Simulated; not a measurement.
# Ca2Ir2F6, PBE: a self-consistent calculation at fixed positions

Program: an electronic-structure code (development build), plane waves with its own PAW datasets. The cell is a slab in vacuum. It was generated, and needn't be a real material.

## Input

Lengths are in Å, energies in eV and positions fractional. Keys for the starting density, mixing and convergence are left out.

```yaml
crystal:
  lattice:
    - [7.667872, 0.0, 0.0]
    - [-5.8e-05, 3.290441, 0.0]
    - [0.0, 0.0, 12.708141]
  atoms:
    - { symbol: Ca, position: [0.008611, 0.314611, 0.047941] }
    - { symbol: Ca, position: [0.508437, 0.813776, 0.049476] }
    - { symbol: Ir, position: [0.762788, 0.309934, 0.25111] }
    - { symbol: Ir, position: [0.261004, 0.307396, 0.254516] }
    - { symbol: F, position: [0.001836, 0.297387, 0.311188] }
    - { symbol: F, position: [0.504803, 0.295162, 0.191656] }
    - { symbol: F, position: [0.806904, 0.813407, 0.144659] }
    - { symbol: F, position: [0.301376, 0.812478, 0.358902] }
    - { symbol: F, position: [0.204674, 0.810609, 0.15023] }
    - { symbol: F, position: [0.706478, 0.808818, 0.354753] }
kpoints:
  mp_grid: { grid: [3, 6, 1], shift: [0.5, 0.5, 0.0] }
magnetization:
  spin_polarized: false
scf:
  occupations: { method: fermi_dirac }
  lower_state_search: "off"
hamiltonian:
  pseudopotentials: { kind: paw }
  xc: pbe
basis:
  ecutwfc: 420
```

## Result

- Free energy: -32348.0259 eV per cell, -3234.8026 eV per atom (its zero depends on the PAW datasets)
- Energy extrapolated to zero smearing: -32347.9187 eV per cell
- Valence electrons: 96
- k-points at the start of the run: 9
- Spin: not polarised

Electrons near each atom are the smooth valence density's integral over a sphere (radii in Å: Ca 1.40, Ir 1.40, F 0.96). The spheres may overlap, only waves up to 11 Å⁻¹ are summed, and the values aren't ionic charges.

| Atom | Electrons |
|---|---|
| Ca 1 | 8.37 |
| Ca 2 | 8.37 |
| Ir 3 | 15.90 |
| Ir 4 | 15.86 |
| F 5 | 6.70 |
| F 6 | 6.75 |
| F 7 | 6.71 |
| F 8 | 6.63 |
| F 9 | 6.71 |
| F 10 | 6.63 |

Long-wave Fourier components of the smooth valence density, as its integral over the cell times exp(-iG·r), in electrons:

| h k l | d, Å | Re | Im |
|---|---|---|---|
| 0 0 1 | 12.708 | 16.9 | -73.2 |
| 1 0 0 | 7.668 | 0.48 | 0.05 |
| 1 0 1 | 6.565 | 0.16 | 0.18 |
| 1 0 -1 | 6.565 | 0.08 | 0.94 |
| 0 0 2 | 6.354 | -32.1 | -8.11 |
| 1 0 2 | 4.893 | 0.47 | 1.24 |
| 1 0 -2 | 4.893 | -0.98 | -1.23 |
| 0 0 3 | 4.236 | 9.62 | 9.52 |
| 2 0 0 | 3.834 | -18.1 | 2.84 |
| 1 0 3 | 3.708 | 4.15 | -0.22 |
| 1 0 -3 | 3.708 | 4.00 | -0.54 |
| 2 0 1 | 3.671 | 16.1 | 22.0 |
| 2 0 -1 | 3.671 | 9.34 | -24.5 |
| 0 1 0 | 3.290 | -2.52 | -9.91 |

This state isn't known to be the ground state.
